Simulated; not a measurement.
# Pb2Ti2O6, PBE +U: a self-consistent calculation at fixed positions

Program: an electronic-structure code (development build), plane waves with its own PAW datasets. The cell matches entry 2107521 of the Crystallography Open Database, at 0.966 times its volume per atom.

## Input

Lengths are in Å, energies in eV and positions fractional. Keys for the starting density, mixing and convergence are left out.

```yaml
crystal:
  lattice:
    - [3.85432434, 0.0, 0.0]
    - [0.0, 7.70864868, 0.0]
    - [0.0, 0.0, 4.10213905]
  atoms:
    - { symbol: Pb, position: [0.0, 0.0, 0.0] }
    - { symbol: Pb, position: [0.0, 0.5, 0.0] }
    - { symbol: Ti, position: [0.5, 0.25, 0.5382] }
    - { symbol: Ti, position: [0.5, 0.75, 0.5382] }
    - { symbol: O, position: [0.5, 0.25, 0.113] }
    - { symbol: O, position: [0.5, 0.75, 0.113] }
    - { symbol: O, position: [0.5, 0.0, 0.615] }
    - { symbol: O, position: [0.5, 0.5, 0.615] }
    - { symbol: O, position: [0.0, 0.25, 0.615] }
    - { symbol: O, position: [0.0, 0.75, 0.615] }
kpoints:
  mp_grid: { grid: [5, 3, 5], shift: [0.5, 0.5, 0.5] }
magnetization:
  spin_polarized: true
scf:
  occupations: { method: gaussian, width: 0.1348 }
hamiltonian:
  pseudopotentials: { kind: paw }
  xc: pbe
  hubbard:
    projectors: all-electron-ortho-atomic
    sites: [{ species: Ti, l: d, u_eff: 2.86 }]
basis:
  ecutwfc: 420
```

## Result

- Free energy: -32219.6727 eV per cell, -3221.9673 eV per atom (its zero depends on the PAW datasets)
- Energy extrapolated to zero smearing: -32219.6727 eV per cell
- Valence electrons: 88
- k-points at the start of the run: 18
- Spin: collinear, with every site's spin moment under 0.01 μB

Electrons near each atom are the smooth valence density's integral over a sphere (radii in Å: Pb 1.40, Ti 1.40, O 0.95). The spheres may overlap, only waves up to 11 Å⁻¹ are summed, and the values aren't ionic charges.

| Atom | Electrons |
|---|---|
| Pb 1 | 11.88 |
| Pb 2 | 11.88 |
| Ti 3 | 12.21 |
| Ti 4 | 12.21 |
| O 5 | 5.74 |
| O 6 | 5.74 |
| O 7 | 5.75 |
| O 8 | 5.75 |
| O 9 | 5.75 |
| O 10 | 5.75 |

Long-wave Fourier components of the smooth valence density, as its integral over the cell times exp(-iG·r), in electrons:

| h k l | d, Å | Re | Im |
|---|---|---|---|
| 0 0 1 | 4.102 | -5.49 | 11.0 |
| 0 2 0 | 3.854 | -8.60 | 0.00 |
| 1 0 0 | 3.854 | -8.60 | 0.00 |
| 0 2 1 | 2.809 | 20.6 | 2.39 |
| 0 2 -1 | 2.809 | 20.6 | -2.39 |
| 1 0 1 | 2.809 | 20.6 | 2.39 |
| 1 0 -1 | 2.809 | 20.6 | -2.39 |
| 1 2 0 | 2.725 | 18.2 | 0.00 |
| 1 -2 0 | 2.725 | 18.2 | 0.00 |
| 1 2 1 | 2.270 | 15.9 | -11.6 |
| 1 2 -1 | 2.270 | 15.9 | 11.6 |
| 1 -2 1 | 2.270 | 15.9 | -11.6 |
| 1 -2 -1 | 2.270 | 15.9 | 11.6 |
| 0 0 2 | 2.051 | 20.1 | -23.4 |

This state isn't known to be the ground state.
